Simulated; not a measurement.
# Bi6Ag6O24, a composed functional: a self-consistent calculation at fixed positions

Program: an electronic-structure code (development build), plane waves with its own PAW datasets. The cell is a slab in vacuum. It was generated, and needn't be a real material.

## Input

Lengths are in Å, energies in eV and positions fractional. Keys for the starting density, mixing and convergence are left out.

```yaml
crystal:
  lattice:
    - [7.345625, 0.0, 0.0]
    - [2.194384, 5.405249, 0.0]
    - [0.0, 0.0, 31.60105194]
  atoms:
    - { symbol: Bi, position: [0.606267, 0.420445, 0.30957561] }
    - { symbol: Bi, position: [0.251702, 0.612051, 0.48086424] }
    - { symbol: Bi, position: [0.860253, 0.838322, 0.64489941] }
    - { symbol: Bi, position: [0.009596, 0.769045, 0.35183812] }
    - { symbol: Bi, position: [0.636514, 0.948128, 0.52260729] }
    - { symbol: Bi, position: [0.277801, 0.122365, 0.68831962] }
    - { symbol: Ag, position: [0.222752, 0.154104, 0.26897839] }
    - { symbol: Ag, position: [0.847302, 0.329976, 0.43713362] }
    - { symbol: Ag, position: [0.475825, 0.51332, 0.60101912] }
    - { symbol: Ag, position: [0.408787, 0.062465, 0.39373558] }
    - { symbol: Ag, position: [0.057847, 0.230297, 0.56224081] }
    - { symbol: Ag, position: [0.678581, 0.410645, 0.73102161] }
    - { symbol: O, position: [0.652323, 0.5587, 0.36668555] }
    - { symbol: O, position: [0.278083, 0.743079, 0.53149436] }
    - { symbol: O, position: [0.921697, 0.951544, 0.7008849] }
    - { symbol: O, position: [0.2193, 0.863594, 0.34546837] }
    - { symbol: O, position: [0.82318, 0.073918, 0.51256805] }
    - { symbol: O, position: [0.473565, 0.247811, 0.67957112] }
    - { symbol: O, position: [0.832449, 0.198543, 0.28848355] }
    - { symbol: O, position: [0.45959, 0.391544, 0.45362891] }
    - { symbol: O, position: [0.104439, 0.564493, 0.62005946] }
    - { symbol: O, position: [0.106087, 0.45445, 0.38821313] }
    - { symbol: O, position: [0.721411, 0.652844, 0.5564618] }
    - { symbol: O, position: [0.373101, 0.818183, 0.73021391] }
    - { symbol: O, position: [0.995326, 0.599011, 0.29903433] }
    - { symbol: O, position: [0.592023, 0.821288, 0.46639136] }
    - { symbol: O, position: [0.240343, 0.995932, 0.63557206] }
    - { symbol: O, position: [0.422624, 0.295147, 0.32041304] }
    - { symbol: O, position: [0.062443, 0.492867, 0.49052734] }
    - { symbol: O, position: [0.696349, 0.678619, 0.65810768] }
    - { symbol: O, position: [0.799529, 0.9852, 0.38128908] }
    - { symbol: O, position: [0.430044, 0.176504, 0.54709327] }
    - { symbol: O, position: [0.064873, 0.362395, 0.71591287] }
    - { symbol: O, position: [0.50763, 0.728039, 0.27860665] }
    - { symbol: O, position: [0.159113, 0.912419, 0.44276851] }
    - { symbol: O, position: [0.792852, 0.090959, 0.60906603] }
kpoints:
  mp_grid: { grid: [3, 4, 1], shift: [0.0, 0.0, 0.0] }
magnetization:
  spin_polarized: false
scf:
  occupations: { method: fermi_dirac }
  lower_state_search: "off"
hamiltonian:
  pseudopotentials: { kind: paw }
  xc: { exchange: r2scan, correlation: pbe }
efield:
  axis: 3
  dipole_correction: true
basis:
  ecutwfc: 500
```

## Result

- Free energy: -133642.2417 eV per cell, -3712.2845 eV per atom (its zero depends on the PAW datasets)
- Energy extrapolated to zero smearing: -133641.2579 eV per cell
- Valence electrons: 348
- k-points at the start of the run: 7
- Spin: not polarised

Electrons near each atom are the smooth valence density's integral over a sphere (radii in Å: Bi 1.40, Ag 1.40, O 0.95). The spheres may overlap, only waves up to 11 Å⁻¹ are summed, and the values aren't ionic charges.

| Atom | Electrons |
|---|---|
| Bi 1 | 13.90 |
| Bi 2 | 14.14 |
| Bi 3 | 13.80 |
| Bi 4 | 13.68 |
| Bi 5 | 14.00 |
| Bi 6 | 13.62 |
| Ag 7 | 17.59 |
| Ag 8 | 17.49 |
| Ag 9 | 17.50 |
| Ag 10 | 17.50 |
| Ag 11 | 17.50 |
| Ag 12 | 17.56 |
| O 13 | 5.45 |
| O 14 | 5.68 |
| O 15 | 5.48 |
| O 16 | 5.66 |
| O 17 | 5.69 |
| O 18 | 5.65 |
| O 19 | 5.70 |
| O 20 | 5.69 |
| O 21 | 5.47 |
| O 22 | 5.48 |
| O 23 | 5.58 |
| O 24 | 5.42 |
| O 25 | 5.51 |
| O 26 | 5.50 |
| O 27 | 5.60 |
| O 28 | 5.73 |
| O 29 | 5.71 |
| O 30 | 5.67 |
| O 31 | 5.66 |
| O 32 | 5.75 |
| O 33 | 5.59 |
| O 34 | 5.56 |
| O 35 | 5.49 |
| O 36 | 5.75 |

Long-wave Fourier components of the smooth valence density, as its integral over the cell times exp(-iG·r), in electrons:

| h k l | d, Å | Re | Im |
|---|---|---|---|
| 0 0 1 | 31.601 | -220 | -0.29 |
| 0 0 2 | 15.800 | -1.37 | 0.40 |
| 0 0 3 | 10.534 | 71.7 | 1.64 |
| 0 0 4 | 7.900 | 4.11 | -5.16 |
| 1 0 0 | 6.806 | -9.42 | -5.96 |
| 1 0 1 | 6.654 | -14.3 | -1.95 |
| 1 0 -1 | 6.654 | 18.9 | 6.71 |
| 0 0 5 | 6.320 | -43.7 | 5.69 |
| 1 0 2 | 6.251 | 10.5 | 3.13 |
| 1 0 -2 | 6.251 | 2.51 | 0.97 |
| 1 0 3 | 5.717 | 10.1 | 1.69 |
| 1 0 -3 | 5.717 | -14.1 | -1.52 |
| 0 1 0 | 5.405 | -2.09 | -27.1 |
| 0 1 1 | 5.328 | -3.42 | 3.54 |

This state isn't known to be the ground state.
